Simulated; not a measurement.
# Sr2Au2Bi2, a composed functional: a self-consistent calculation at fixed positions

Program: an electronic-structure code (development build), plane waves with its own PAW datasets. The cell is strained, with displaced atoms. It was generated, and needn't be a real material.

## Input

Lengths are in Å, energies in eV and positions fractional. Keys for the starting density, mixing and convergence are left out.

```yaml
crystal:
  lattice:
    - [2.387656, 4.1887, -0.024515]
    - [-2.41003, 4.201617, -0.030529]
    - [0.010882, -0.057508, 8.740975]
  atoms:
    - { symbol: Sr, position: [0.321201, 0.351628, 0.246246] }
    - { symbol: Sr, position: [0.682779, 0.647652, 0.742266] }
    - { symbol: Au, position: [0.984905, 0.001034, 0.001032] }
    - { symbol: Au, position: [0.999526, 0.010405, 0.501275] }
    - { symbol: Bi, position: [0.339452, 0.343165, 0.737551] }
    - { symbol: Bi, position: [0.66814, 0.663704, 0.257343] }
kpoints:
  mp_grid: { grid: [3, 3, 1], shift: [0, 0, 0] }
magnetization:
  spin_polarized: false
scf:
  occupations: { method: methfessel_paxton, width: 0.0103 }
hamiltonian:
  pseudopotentials: { kind: paw }
  xc:
    exchange: pbe
    correlation: pbe
    exx: { coeff: 0.482, omega: 0.298 }
basis:
  ecutwfc: 420
```

## Result

The hybrid ran on the mesh above. Its free energy and density were then corrected to a 4×4×2 mesh, by adding the change that a PBE run showed between the two meshes.

- Free energy: -58214.0571 eV per cell, -9702.3429 eV per atom (its zero depends on the PAW datasets)
- Valence electrons: 88
- k-points at the start of the run: 5
- Spin: not polarised

Electrons near each atom are the smooth valence density's integral over a sphere (radii in Å: Sr 1.40, Au 1.40, Bi 1.40). The spheres may overlap, only waves up to 11 Å⁻¹ are summed, and the values aren't ionic charges.

| Atom | Electrons |
|---|---|
| Sr 1 | 8.25 |
| Sr 2 | 8.26 |
| Au 3 | 17.70 |
| Au 4 | 17.70 |
| Bi 5 | 13.05 |
| Bi 6 | 13.05 |

Long-wave Fourier components of the smooth valence density, as the integral over the cell of the density times exp(-iG·r), in electrons:

| h k l | d, Å | Re | Im |
|---|---|---|---|
| 0 0 1 | 8.740 | -1.94 | -0.01 |
| 0 0 2 | 4.370 | -4.71 | -2.09 |
| 1 1 0 | 4.195 | 13.9 | 0.87 |
| 0 1 0 | 4.174 | 10.7 | -0.83 |
| 1 0 0 | 4.155 | 13.3 | 1.76 |
| 1 1 -1 | 3.801 | 7.85 | 1.45 |
| 0 1 -1 | 3.780 | -6.46 | 1.08 |
| 1 1 1 | 3.763 | -6.62 | 2.89 |
| 1 0 -1 | 3.759 | -5.68 | 1.39 |
| 0 1 1 | 3.754 | 8.01 | 0.39 |
| 1 0 1 | 3.746 | 6.92 | 0.92 |
| 1 1 -2 | 3.046 | 33.9 | -0.12 |
| 0 1 -2 | 3.032 | 39.3 | -1.44 |
| 1 0 -2 | 3.018 | 37.0 | 0.65 |

This state isn't known to be the ground state.
